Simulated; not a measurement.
# Pt4In4Cl4, a composed functional: a self-consistent calculation at fixed positions

Program: an electronic-structure code (development build), plane waves with its own PAW datasets. The cell is a known structure type with other elements put in, at an estimated volume, with no exact symmetry. It was generated, and needn't be a real material.

## Input

Lengths are in Å, energies in eV and positions fractional. Keys for the starting density, mixing and convergence are left out.

```yaml
crystal:
  lattice:
    - [7.22861404, 0.12904625, -0.06074767]
    - [0.07749865, 4.45367169, -0.06826627]
    - [-0.06972656, -0.13047322, 8.12323563]
  atoms:
    - { symbol: Pt, position: [0.266509, 0.216857, 0.369387] }
    - { symbol: Pt, position: [0.225774, 0.735762, 0.876755] }
    - { symbol: Pt, position: [0.772956, 0.240311, 0.119096] }
    - { symbol: Pt, position: [0.708298, 0.751563, 0.623505] }
    - { symbol: In, position: [0.160442, 0.222347, 0.06654] }
    - { symbol: In, position: [0.341045, 0.760856, 0.566134] }
    - { symbol: In, position: [0.661691, 0.250295, 0.44254] }
    - { symbol: In, position: [0.833583, 0.742657, 0.933004] }
    - { symbol: Cl, position: [0.026552, 0.234453, 0.674559] }
    - { symbol: Cl, position: [0.440253, 0.743304, 0.176307] }
    - { symbol: Cl, position: [0.522616, 0.240392, 0.816643] }
    - { symbol: Cl, position: [0.965469, 0.751919, 0.303112] }
kpoints:
  mp_grid: { grid: [3, 4, 3], shift: [0.0, 0.0, 0.0] }
magnetization:
  spin_polarized: false
scf:
  occupations: { method: fermi_dirac, width: 0.0243 }
  lower_state_search: "off"
hamiltonian:
  pseudopotentials: { kind: paw }
  xc: { exchange: { b88: 0.76, rpbe: 0.24 }, correlation: pbe }
basis:
  ecutwfc: 420
```

## Result

- Free energy: -77019.4552 eV per cell, -6418.2879 eV per atom (its zero depends on the PAW datasets)
- Energy extrapolated to zero smearing: -77019.4492 eV per cell
- Valence electrons: 152
- k-points at the start of the run: 19
- Spin: not polarised

Electrons near each atom are the smooth valence density's integral over a sphere (radii in Å: Pt 1.40, In 1.40, Cl 1.28). The spheres may overlap, only waves up to 11 Å⁻¹ are summed, and the values aren't ionic charges.

| Atom | Electrons |
|---|---|
| Pt 1 | 16.85 |
| Pt 2 | 16.84 |
| Pt 3 | 16.83 |
| Pt 4 | 16.92 |
| In 5 | 11.45 |
| In 6 | 11.44 |
| In 7 | 11.41 |
| In 8 | 11.42 |
| Cl 9 | 6.10 |
| Cl 10 | 6.11 |
| Cl 11 | 6.11 |
| Cl 12 | 6.11 |

Long-wave Fourier components of the smooth valence density, as its integral over the cell times exp(-iG·r), in electrons:

| h k l | d, Å | Re | Im |
|---|---|---|---|
| 0 0 1 | 8.120 | 1.01 | 0.20 |
| 1 0 0 | 7.225 | -1.20 | -1.19 |
| 1 0 -1 | 5.441 | 20.6 | 2.07 |
| 1 0 1 | 5.354 | 16.9 | -3.16 |
| 0 1 0 | 4.450 | 5.21 | 0.44 |
| 0 0 2 | 4.060 | 13.7 | -1.89 |
| 0 1 -1 | 3.954 | 32.5 | 3.25 |
| 0 1 1 | 3.852 | -35.8 | -2.86 |
| 1 1 0 | 3.849 | 1.26 | -4.88 |
| 1 -1 0 | 3.731 | -0.59 | -0.74 |
| 2 0 0 | 3.612 | -47.2 | -1.95 |
| 1 0 -2 | 3.564 | -26.1 | 1.24 |
| 1 1 -1 | 3.527 | 11.7 | 4.20 |
| 1 0 2 | 3.515 | 24.1 | 4.19 |

This state isn't known to be the ground state.
